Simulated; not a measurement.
# Ag6P2Se6, a composed functional: a self-consistent calculation at fixed positions

Program: an electronic-structure code (development build), plane waves with its own PAW datasets. The cell is a known structure type with other elements put in, then strained and with its atoms displaced. It was generated, and needn't be a real material.

## Input

Lengths are in Å, energies in eV and positions fractional. Keys for the starting density, mixing and convergence are left out.

```yaml
crystal:
  lattice:
    - [5.398966, 3.088503, 3.005054]
    - [-5.486086, 3.210782, 3.035679]
    - [0.062337, -6.237313, 2.954055]
  atoms:
    - { symbol: Ag, position: [0.474797, 0.288633, 0.907867] }
    - { symbol: Ag, position: [0.914073, 0.469067, 0.268089] }
    - { symbol: Ag, position: [0.279194, 0.918412, 0.462168] }
    - { symbol: Ag, position: [0.422838, 0.781977, 0.969025] }
    - { symbol: Ag, position: [0.769243, 0.971285, 0.425335] }
    - { symbol: Ag, position: [0.976543, 0.434762, 0.750333] }
    - { symbol: P, position: [0.996688, 0.003509, 0.001951] }
    - { symbol: P, position: [0.490711, 0.496965, 0.484429] }
    - { symbol: Se, position: [0.603223, 0.232226, 0.285544] }
    - { symbol: Se, position: [0.284515, 0.57561, 0.24269] }
    - { symbol: Se, position: [0.237805, 0.270626, 0.56211] }
    - { symbol: Se, position: [0.812627, 0.761227, 0.093024] }
    - { symbol: Se, position: [0.761239, 0.080937, 0.799391] }
    - { symbol: Se, position: [0.098959, 0.794006, 0.770148] }
kpoints:
  mp_grid: { grid: [3, 3, 3], shift: [0.5, 0.5, 0.5] }
magnetization:
  spin_polarized: false
scf:
  occupations: { method: gaussian, width: 0.1538 }
  lower_state_search: "off"
hamiltonian:
  pseudopotentials: { kind: paw }
  xc: { exchange: { b88: 0.87, rpw86: 0.13 }, correlation: pbe }
basis:
  ecutwfc: 420
```

## Result

- Free energy: -80093.3634 eV per cell, -5720.9545 eV per atom (its zero depends on the PAW datasets)
- Energy extrapolated to zero smearing: -80093.3634 eV per cell
- Valence electrons: 220
- k-points at the start of the run: 14
- Spin: not polarised

Electrons near each atom are the smooth valence density's integral over a sphere (radii in Å: Ag 1.40, P 1.39, Se 1.40). The spheres may overlap, only waves up to 11 Å⁻¹ are summed, and the values aren't ionic charges.

| Atom | Electrons |
|---|---|
| Ag 1 | 17.96 |
| Ag 2 | 18.07 |
| Ag 3 | 18.02 |
| Ag 4 | 18.05 |
| Ag 5 | 18.10 |
| Ag 6 | 18.02 |
| P 7 | 4.87 |
| P 8 | 4.51 |
| Se 9 | 15.09 |
| Se 10 | 15.19 |
| Se 11 | 15.12 |
| Se 12 | 15.19 |
| Se 13 | 15.20 |
| Se 14 | 15.26 |

Long-wave Fourier components of the smooth valence density, as its integral over the cell times exp(-iG·r), in electrons:

| h k l | d, Å | Re | Im |
|---|---|---|---|
| 0 1 0 | 6.572 | 3.08 | 0.53 |
| 1 0 0 | 6.481 | 3.33 | 0.19 |
| 0 0 1 | 6.449 | -0.27 | -2.31 |
| 0 1 -1 | 5.477 | -25.1 | 5.67 |
| 1 -1 0 | 5.441 | -31.0 | 0.96 |
| 1 0 -1 | 5.372 | -28.0 | 0.98 |
| 1 1 -1 | 4.184 | 5.87 | 3.91 |
| 1 -1 1 | 4.183 | 1.84 | -1.02 |
| 1 -1 -1 | 4.135 | -0.44 | -3.66 |
| 1 1 0 | 4.077 | -1.58 | 29.1 |
| 1 0 1 | 4.047 | -0.56 | 26.4 |
| 0 1 1 | 4.047 | -3.46 | 30.5 |
| 0 2 -1 | 3.353 | -24.5 | 8.11 |
| 1 -2 0 | 3.333 | 24.6 | 9.29 |

This state isn't known to be the ground state.
